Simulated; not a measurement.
# F6AsK, a composed functional: a self-consistent calculation at fixed positions

Program: an electronic-structure code (development build), plane waves with its own PAW datasets. The cell is strained, with displaced atoms. It was generated, and needn't be a real material.

## Input

Lengths are in Å, energies in eV and positions fractional. Keys for the starting density, mixing and convergence are left out.

```yaml
crystal:
  lattice:
    - [3.694446, 2.138664, 2.438882]
    - [-3.679486, 2.126291, 2.426968]
    - [-0.003236, -4.264467, 2.432495]
  atoms:
    - { symbol: F, position: [0.26891, 0.252597, 0.896955] }
    - { symbol: F, position: [0.929009, 0.300011, 0.234917] }
    - { symbol: F, position: [0.258245, 0.914921, 0.264518] }
    - { symbol: F, position: [0.734806, 0.742035, 0.087977] }
    - { symbol: F, position: [0.028006, 0.695093, 0.71475] }
    - { symbol: F, position: [0.757512, 0.092673, 0.702267] }
    - { symbol: As, position: [0.995878, 0.008513, 0.013478] }
    - { symbol: K, position: [0.485879, 0.492795, 0.488909] }
kpoints:
  mp_grid: { grid: [4, 4, 4], shift: [0.0, 0.0, 0.5] }
magnetization:
  spin_polarized: false
scf:
  occupations: { method: fermi_dirac }
  lower_state_search: "off"
hamiltonian:
  pseudopotentials: { kind: paw }
  xc:
    exchange: { pbe: { weight: 1.0, kappa: 0.986, mu: 0.2676 } }
    correlation: pbe
basis:
  ecutwfc: 420
```

## Result

- Free energy: -11317.2257 eV per cell, -1414.6532 eV per atom (its zero depends on the PAW datasets)
- Energy extrapolated to zero smearing: -11317.2257 eV per cell
- Valence electrons: 66
- k-points at the start of the run: 32
- Spin: not polarised

Electrons near each atom are the smooth valence density's integral over a sphere (radii in Å: F 0.96, As 1.40, K 1.40). The spheres may overlap, only waves up to 11 Å⁻¹ are summed, and the values aren't ionic charges.

| Atom | Electrons |
|---|---|
| F 1 | 6.68 |
| F 2 | 6.72 |
| F 3 | 6.70 |
| F 4 | 6.70 |
| F 5 | 6.64 |
| F 6 | 6.66 |
| As 7 | 15.46 |
| K 8 | 7.82 |

Long-wave Fourier components of the smooth valence density, as its integral over the cell times exp(-iG·r), in electrons:

| h k l | d, Å | Re | Im |
|---|---|---|---|
| 1 0 0 | 4.818 | 15.9 | 1.36 |
| 0 0 1 | 4.810 | 12.4 | -1.22 |
| 0 1 0 | 4.797 | 11.5 | -1.25 |
| 1 0 -1 | 3.697 | 16.2 | -0.02 |
| 1 -1 0 | 3.687 | 15.1 | 0.06 |
| 0 1 -1 | 3.686 | 12.9 | -0.23 |
| 1 0 1 | 3.171 | 12.1 | 0.67 |
| 1 1 0 | 3.170 | 9.80 | -0.01 |
| 0 1 1 | 3.166 | 14.9 | -1.87 |
| 1 1 -1 | 2.930 | 15.0 | -0.91 |
| 1 -1 -1 | 2.927 | 14.5 | 0.12 |
| 1 -1 1 | 2.926 | 14.7 | 1.37 |
| 1 1 1 | 2.433 | -22.1 | -5.38 |
| 2 0 0 | 2.409 | 1.00 | 4.33 |

This state isn't known to be the ground state.
